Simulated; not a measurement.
# Pt4Ba4, PBE: a self-consistent calculation at fixed positions

Program: an electronic-structure code (development build), plane waves with its own PAW datasets. The cell is disordered. It was generated, and needn't be a real material.

## Input

Lengths are in Å, energies in eV and positions fractional. Keys for the starting density, mixing and convergence are left out.

```yaml
crystal:
  lattice:
    - [7.021309, -0.920453, 0.497031]
    - [-0.46701, 5.396429, 0.588698]
    - [0.504493, 0.306975, 6.998603]
  atoms:
    - { symbol: Pt, position: [0.606694, 0.636228, 0.38253] }
    - { symbol: Pt, position: [0.270985, 0.950925, 0.08984] }
    - { symbol: Pt, position: [0.602228, 0.063923, 0.530061] }
    - { symbol: Pt, position: [0.317797, 0.301051, 0.632271] }
    - { symbol: Ba, position: [0.107767, 0.727072, 0.740042] }
    - { symbol: Ba, position: [0.480833, 0.521177, 0.983536] }
    - { symbol: Ba, position: [0.999077, 0.44377, 0.327019] }
    - { symbol: Ba, position: [0.817473, 0.107624, 0.964615] }
kpoints:
  mp_grid: { grid: [3, 4, 3], shift: [0.0, 0.0, 0.5] }
magnetization:
  spin_polarized: false
scf:
  occupations: { method: fermi_dirac }
  lower_state_search: "off"
hamiltonian:
  pseudopotentials: { kind: paw }
  xc: pbe
basis:
  ecutwfc: 420
```

## Result

- Free energy: -73891.5630 eV per cell, -9236.4454 eV per atom (its zero depends on the PAW datasets)
- Energy extrapolated to zero smearing: -73891.4665 eV per cell
- Valence electrons: 112
- k-points at the start of the run: 19
- Spin: not polarised

Electrons near each atom are the smooth valence density's integral over a sphere (radii in Å: Pt 1.40, Ba 1.40). The spheres may overlap, only waves up to 11 Å⁻¹ are summed, and the values aren't ionic charges.

| Atom | Electrons |
|---|---|
| Pt 1 | 16.81 |
| Pt 2 | 16.86 |
| Pt 3 | 16.78 |
| Pt 4 | 16.90 |
| Ba 5 | 7.45 |
| Ba 6 | 7.45 |
| Ba 7 | 7.42 |
| Ba 8 | 7.39 |

Long-wave Fourier components of the smooth valence density, as the integral over the cell of the density times exp(-iG·r), in electrons:

| h k l | d, Å | Re | Im |
|---|---|---|---|
| 0 0 1 | 6.848 | -14.1 | -1.22 |
| 1 0 0 | 6.846 | -25.4 | -9.88 |
| 1 0 1 | 5.315 | 25.9 | -12.7 |
| 0 1 0 | 5.247 | 5.17 | -3.17 |
| 1 -1 0 | 4.721 | 2.72 | -3.21 |
| 0 1 1 | 4.577 | 24.0 | 11.0 |
| 1 0 -1 | 4.475 | 6.27 | -14.9 |
| 1 -1 -1 | 3.967 | -3.82 | -11.4 |
| 0 1 -1 | 3.847 | -4.47 | 5.72 |
| 1 -1 1 | 3.811 | -5.40 | -6.56 |
| 1 1 0 | 3.767 | -6.22 | -1.29 |
| 1 1 1 | 3.661 | -5.09 | -17.5 |
| 0 0 2 | 3.424 | 17.7 | -9.84 |
| 2 0 0 | 3.423 | -7.47 | -11.1 |

This state isn't known to be the ground state.
